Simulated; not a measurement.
# Yb2Ni4Si4, PBE: a self-consistent calculation at fixed positions

Program: an electronic-structure code (development build), plane waves with its own PAW datasets. The cell is a known structure type with other elements put in, at an estimated volume. It was generated, and needn't be a real material.

## Input

Lengths are in Å, energies in eV and positions fractional. Keys for the starting density, mixing and convergence are left out.

```yaml
crystal:
  lattice:
    - [3.74534121, 3.74534121, 0.0]
    - [-3.74534121, 3.74534121, 0.0]
    - [1.87267011, 1.87267011, -4.78235769]
  atoms:
    - { symbol: Yb, position: [0.0, 0.0, 0.0] }
    - { symbol: Yb, position: [0.5, 0.5, 0.0] }
    - { symbol: Ni, position: [0.0, 0.75, 0.5] }
    - { symbol: Ni, position: [0.5, 0.25, 0.5] }
    - { symbol: Ni, position: [0.0, 0.25, 0.5] }
    - { symbol: Ni, position: [0.5, 0.75, 0.5] }
    - { symbol: Si, position: [0.375, 0.0, 0.25] }
    - { symbol: Si, position: [0.875, 0.5, 0.25] }
    - { symbol: Si, position: [0.125, 0.5, 0.75] }
    - { symbol: Si, position: [0.625, 0.0, 0.75] }
kpoints:
  mp_grid: { grid: [4, 4, 4], shift: [0.0, 0.5, 0.0] }
magnetization:
  spin_polarized: true
scf:
  occupations: { method: fermi_dirac }
hamiltonian:
  pseudopotentials: { kind: paw }
  xc: pbe
basis:
  ecutwfc: 420
```

## Result

- Free energy: -53498.8717 eV per cell, -5349.8872 eV per atom (its zero depends on the PAW datasets)
- Energy extrapolated to zero smearing: -53498.6862 eV per cell
- Valence electrons: 136
- k-points at the start of the run: 32 (the crystal's symmetry wasn't imposed)
- Spin: collinear, with every site's spin moment under 0.01 μB

Electrons near each atom are the smooth valence density's integral over a sphere (radii in Å: Yb 1.40, Ni 1.38, Si 1.40). The spheres may overlap, only waves up to 11 Å⁻¹ are summed, and the values aren't ionic charges.

| Atom | Electrons |
|---|---|
| Yb 1 | 22.29 |
| Yb 2 | 22.29 |
| Ni 3 | 18.40 |
| Ni 4 | 18.40 |
| Ni 5 | 18.40 |
| Ni 6 | 18.40 |
| Si 7 | 4.09 |
| Si 8 | 4.09 |
| Si 9 | 4.09 |
| Si 10 | 4.09 |

Long-wave Fourier components of the smooth valence density, as its integral over the cell times exp(-iG·r), in electrons:

| h k l | d, Å | Re | Im |
|---|---|---|---|
| 0 0 1 | 4.782 | -23.5 | 0.00 |
| 1 -1 0 | 3.487 | 31.2 | 0.00 |
| 1 1 0 | 3.487 | 31.2 | 0.00 |
| 1 1 1 | 3.487 | 31.2 | 0.00 |
| 1 -1 1 | 3.487 | 31.2 | 0.00 |
| 0 2 0 | 2.648 | -18.0 | 0.00 |
| 2 0 1 | 2.648 | -18.0 | 0.00 |
| 1 1 -1 | 2.428 | 29.7 | 0.00 |
| 1 -1 -1 | 2.428 | 29.7 | 0.00 |
| 1 -1 2 | 2.428 | 29.7 | 0.00 |
| 1 1 2 | 2.428 | 29.7 | 0.00 |
| 0 0 2 | 2.391 | 73.8 | 0.00 |
| 2 0 0 | 2.317 | 74.0 | 0.00 |
| 0 2 1 | 2.317 | 74.0 | 0.00 |

This state isn't known to be the ground state.
